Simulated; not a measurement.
# Cs2O4N8C2, r2SCAN: a self-consistent calculation at fixed positions

Program: an electronic-structure code (development build), plane waves with its own PAW datasets. The cell is disordered. It was generated, and needn't be a real material.

## Input

Lengths are in Å, energies in eV and positions fractional. Keys for the starting density, mixing and convergence are left out.

```yaml
crystal:
  lattice:
    - [7.395717, 0.815415, -0.961674]
    - [1.513305, 6.297398, 0.19954]
    - [-0.126597, -0.182798, 6.07688]
  atoms:
    - { symbol: Cs, position: [0.586717, 0.231069, 0.154852] }
    - { symbol: Cs, position: [0.254674, 0.021144, 0.596931] }
    - { symbol: O, position: [0.460687, 0.806551, 0.096018] }
    - { symbol: O, position: [0.854468, 0.181917, 0.773762] }
    - { symbol: O, position: [0.018871, 0.170541, 0.112246] }
    - { symbol: O, position: [0.151773, 0.575738, 0.214802] }
    - { symbol: "N", position: [0.96289, 0.783585, 0.37717] }
    - { symbol: "N", position: [0.836268, 0.532796, 0.35681] }
    - { symbol: "N", position: [0.992592, 0.882315, 0.046267] }
    - { symbol: "N", position: [0.18426, 0.643463, 0.908053] }
    - { symbol: "N", position: [0.607419, 0.636588, 0.874065] }
    - { symbol: "N", position: [0.340314, 0.501662, 0.672426] }
    - { symbol: "N", position: [0.005348, 0.477594, 0.950152] }
    - { symbol: "N", position: [0.815771, 0.616572, 0.674072] }
    - { symbol: C, position: [0.804638, 0.723178, 0.07816] }
    - { symbol: C, position: [0.572843, 0.542513, 0.563068] }
kpoints:
  mp_grid: { grid: [3, 3, 3], shift: [0.5, 0.5, 0.5] }
magnetization:
  spin_polarized: false
scf:
  occupations: { method: methfessel_paxton, width: 0.2275 }
  lower_state_search: "off"
hamiltonian:
  pseudopotentials: { kind: paw }
  xc: r2scan
basis:
  ecutwfc: 500
```

## Result

- Free energy: -17171.8100 eV per cell, -1073.2381 eV per atom (its zero depends on the PAW datasets)
- Energy extrapolated to zero smearing: -17171.8077 eV per cell
- Valence electrons: 90
- k-points at the start of the run: 14
- Spin: not polarised

Electrons near each atom are the smooth valence density's integral over a sphere (radii in Å: Cs 1.40, O 0.95, N 1.02, C 1.06). The spheres may overlap, only waves up to 11 Å⁻¹ are summed, and the values aren't ionic charges.

| Atom | Electrons |
|---|---|
| Cs 1 | 6.68 |
| Cs 2 | 6.68 |
| O 3 | 5.26 |
| O 4 | 5.19 |
| O 5 | 5.21 |
| O 6 | 5.25 |
| N 7 | 4.15 |
| N 8 | 4.17 |
| N 9 | 4.14 |
| N 10 | 4.17 |
| N 11 | 4.25 |
| N 12 | 4.20 |
| N 13 | 4.18 |
| N 14 | 4.21 |
| C 15 | 3.05 |
| C 16 | 2.97 |

Long-wave Fourier components of the smooth valence density, as its integral over the cell times exp(-iG·r), in electrons:

| h k l | d, Å | Re | Im |
|---|---|---|---|
| 1 0 0 | 6.986 | 12.2 | 3.28 |
| 0 1 0 | 6.105 | -12.5 | 12.1 |
| 0 0 1 | 6.003 | 14.3 | -1.56 |
| 1 1 0 | 5.625 | 3.31 | -3.49 |
| 1 0 -1 | 4.962 | 4.15 | 5.60 |
| 0 1 1 | 4.393 | 3.40 | -1.38 |
| 1 1 -1 | 4.284 | -6.34 | -2.42 |
| 1 0 1 | 4.231 | 4.37 | -3.20 |
| 0 1 -1 | 4.176 | -0.69 | 5.42 |
| 1 -1 0 | 3.983 | -1.15 | -2.48 |
| 1 1 1 | 3.946 | 9.49 | 6.45 |
| 2 1 0 | 3.596 | 4.31 | 3.09 |
| 1 -1 -1 | 3.526 | -2.09 | 7.15 |
| 2 0 0 | 3.493 | 6.35 | 2.40 |

This state isn't known to be the ground state.
